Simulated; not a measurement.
# Co6Ti3Sn3, r2SCAN: a self-consistent calculation at fixed positions

Program: an electronic-structure code (development build), plane waves with its own PAW datasets. The cell is a slab in vacuum. It was generated, and needn't be a real material.

## Input

Lengths are in Å, energies in eV and positions fractional. Keys for the starting density, mixing and convergence are left out.

```yaml
crystal:
  lattice:
    - [4.283338, 0.0, 0.0]
    - [-0.097375, -4.395429, 0.0]
    - [0.0, 0.0, 24.93127734]
  atoms:
    - { symbol: Co, position: [0.881871, 0.383522, 0.3566736] }
    - { symbol: Co, position: [0.403292, 0.898177, 0.47578041] }
    - { symbol: Co, position: [0.863131, 0.422435, 0.60208017] }
    - { symbol: Co, position: [0.396052, 0.839843, 0.34093721] }
    - { symbol: Co, position: [0.812391, 0.389856, 0.47568605] }
    - { symbol: Co, position: [0.358325, 0.870713, 0.59971369] }
    - { symbol: Ti, position: [0.866403, 0.798146, 0.41393171] }
    - { symbol: Ti, position: [0.370516, 0.338993, 0.55341099] }
    - { symbol: Ti, position: [0.875382, 0.866239, 0.65078474] }
    - { symbol: Sn, position: [0.323284, 0.311999, 0.42303875] }
    - { symbol: Sn, position: [0.926741, 0.858991, 0.53635193] }
    - { symbol: Sn, position: [0.344693, 0.372976, 0.6590628] }
kpoints:
  mp_grid: { grid: [4, 4, 1], shift: [0.5, 0.0, 0.0] }
magnetization:
  spin_polarized: false
scf:
  occupations: { method: fermi_dirac, width: 0.1333 }
  lower_state_search: "off"
hamiltonian:
  pseudopotentials: { kind: paw }
  xc: r2scan
efield:
  axis: 3
  dipole_correction: true
basis:
  ecutwfc: 500
```

## Result

- Free energy: -56412.2834 eV per cell, -4701.0236 eV per atom (its zero depends on the PAW datasets)
- Energy extrapolated to zero smearing: -56411.8196 eV per cell
- Valence electrons: 180
- k-points at the start of the run: 8
- Spin: not polarised

Electrons near each atom are the smooth valence density's integral over a sphere (radii in Å: Co 1.39, Ti 1.40, Sn 1.40). The spheres may overlap, only waves up to 11 Å⁻¹ are summed, and the values aren't ionic charges.

| Atom | Electrons |
|---|---|
| Co 1 | 16.40 |
| Co 2 | 16.94 |
| Co 3 | 17.12 |
| Co 4 | 16.06 |
| Co 5 | 16.88 |
| Co 6 | 17.12 |
| Ti 7 | 10.98 |
| Ti 8 | 11.14 |
| Ti 9 | 10.92 |
| Sn 10 | 12.60 |
| Sn 11 | 12.61 |
| Sn 12 | 12.51 |

Long-wave Fourier components of the smooth valence density, as its integral over the cell times exp(-iG·r), in electrons:

| h k l | d, Å | Re | Im |
|---|---|---|---|
| 0 0 1 | 24.931 | -142 | 3.22 |
| 0 0 2 | 12.466 | 56.0 | -5.48 |
| 0 0 3 | 8.310 | 18.6 | 5.94 |
| 0 0 4 | 6.233 | -41.2 | -3.13 |
| 0 0 5 | 4.986 | 17.8 | -4.67 |
| 0 1 0 | 4.395 | -6.37 | 4.33 |
| 0 1 1 | 4.329 | 6.16 | -3.41 |
| 0 1 -1 | 4.329 | 1.90 | -1.63 |
| 1 0 0 | 4.282 | -1.84 | -1.04 |
| 1 0 1 | 4.221 | 4.47 | 0.90 |
| 1 0 -1 | 4.221 | -2.74 | -2.80 |
| 0 0 6 | 4.155 | 14.2 | 16.8 |
| 0 1 2 | 4.145 | 2.08 | -1.56 |
| 0 1 -2 | 4.145 | 1.01 | -0.81 |

This state isn't known to be the ground state.
